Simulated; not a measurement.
# Eu7TmSi4, r2SCAN: a self-consistent calculation at fixed positions

Program: an electronic-structure code (development build), plane waves with its own PAW datasets. The cell is a crystal's, with a point defect. It was generated, and needn't be a real material.

## Input

Lengths are in Å, energies in eV and positions fractional. Keys for the starting density, mixing and convergence are left out.

```yaml
crystal:
  lattice:
    - [7.741177, -0.180007, -0.022749]
    - [-0.116139, 4.943593, -0.204066]
    - [-0.027222, -0.378469, 8.757604]
  atoms:
    - { symbol: Eu, position: [0.02504, 0.268552, 0.684413] }
    - { symbol: Eu, position: [0.497794, 0.764103, 0.174995] }
    - { symbol: Eu, position: [0.528481, 0.226732, 0.81512] }
    - { symbol: Tm, position: [0.998523, 0.765433, 0.310053] }
    - { symbol: Si, position: [0.228137, 0.26118, 0.406346] }
    - { symbol: Si, position: [0.25573, 0.743408, 0.892583] }
    - { symbol: Si, position: [0.735054, 0.21492, 0.095285] }
    - { symbol: Si, position: [0.741636, 0.732596, 0.594629] }
    - { symbol: Eu, position: [0.155007, 0.255814, 0.081222] }
    - { symbol: Eu, position: [0.330977, 0.77491, 0.574573] }
    - { symbol: Eu, position: [0.660896, 0.262835, 0.418415] }
    - { symbol: Eu, position: [0.842681, 0.764295, 0.917006] }
kpoints:
  mp_grid: { grid: [3, 4, 2], shift: [0.5, 0.0, 0.0] }
magnetization:
  spin_polarized: false
scf:
  occupations: { method: gaussian, width: 0.2262 }
hamiltonian:
  pseudopotentials: { kind: paw }
  xc: r2scan
basis:
  ecutwfc: 500
```

## Result

- Free energy: -76892.7270 eV per cell, -6407.7273 eV per atom (its zero depends on the PAW datasets)
- Energy extrapolated to zero smearing: -76892.1923 eV per cell
- Valence electrons: 158
- k-points at the start of the run: 14
- Spin: not polarised

Electrons near each atom are the smooth valence density's integral over a sphere (radii in Å: Eu 1.40, Tm 1.40, Si 1.40). The spheres may overlap, only waves up to 11 Å⁻¹ are summed, and the values aren't ionic charges.

| Atom | Electrons |
|---|---|
| Eu 1 | 14.74 |
| Eu 2 | 14.74 |
| Eu 3 | 14.74 |
| Tm 4 | 20.84 |
| Si 5 | 3.28 |
| Si 6 | 3.23 |
| Si 7 | 3.32 |
| Si 8 | 3.25 |
| Eu 9 | 14.79 |
| Eu 10 | 14.82 |
| Eu 11 | 14.83 |
| Eu 12 | 14.84 |

Long-wave Fourier components of the smooth valence density, as its integral over the cell times exp(-iG·r), in electrons:

| h k l | d, Å | Re | Im |
|---|---|---|---|
| 0 0 1 | 8.734 | -1.50 | -5.67 |
| 1 0 0 | 7.735 | 7.43 | 0.06 |
| 1 0 -1 | 5.817 | 0.99 | 8.42 |
| 1 0 1 | 5.765 | 0.59 | -3.41 |
| 0 1 0 | 4.926 | 5.19 | 6.21 |
| 0 1 -1 | 4.455 | -20.2 | -0.85 |
| 0 0 2 | 4.367 | -8.06 | 3.49 |
| 1 -1 0 | 4.247 | -3.44 | -6.35 |
| 0 1 1 | 4.143 | 23.1 | -2.07 |
| 1 1 0 | 4.069 | -1.71 | 6.05 |
| 1 -1 1 | 3.925 | 20.2 | 3.01 |
| 2 0 0 | 3.867 | 23.4 | -8.82 |
| 1 0 -2 | 3.818 | 22.6 | -5.49 |
| 1 1 -1 | 3.798 | -32.1 | 4.48 |

This state isn't known to be the ground state.
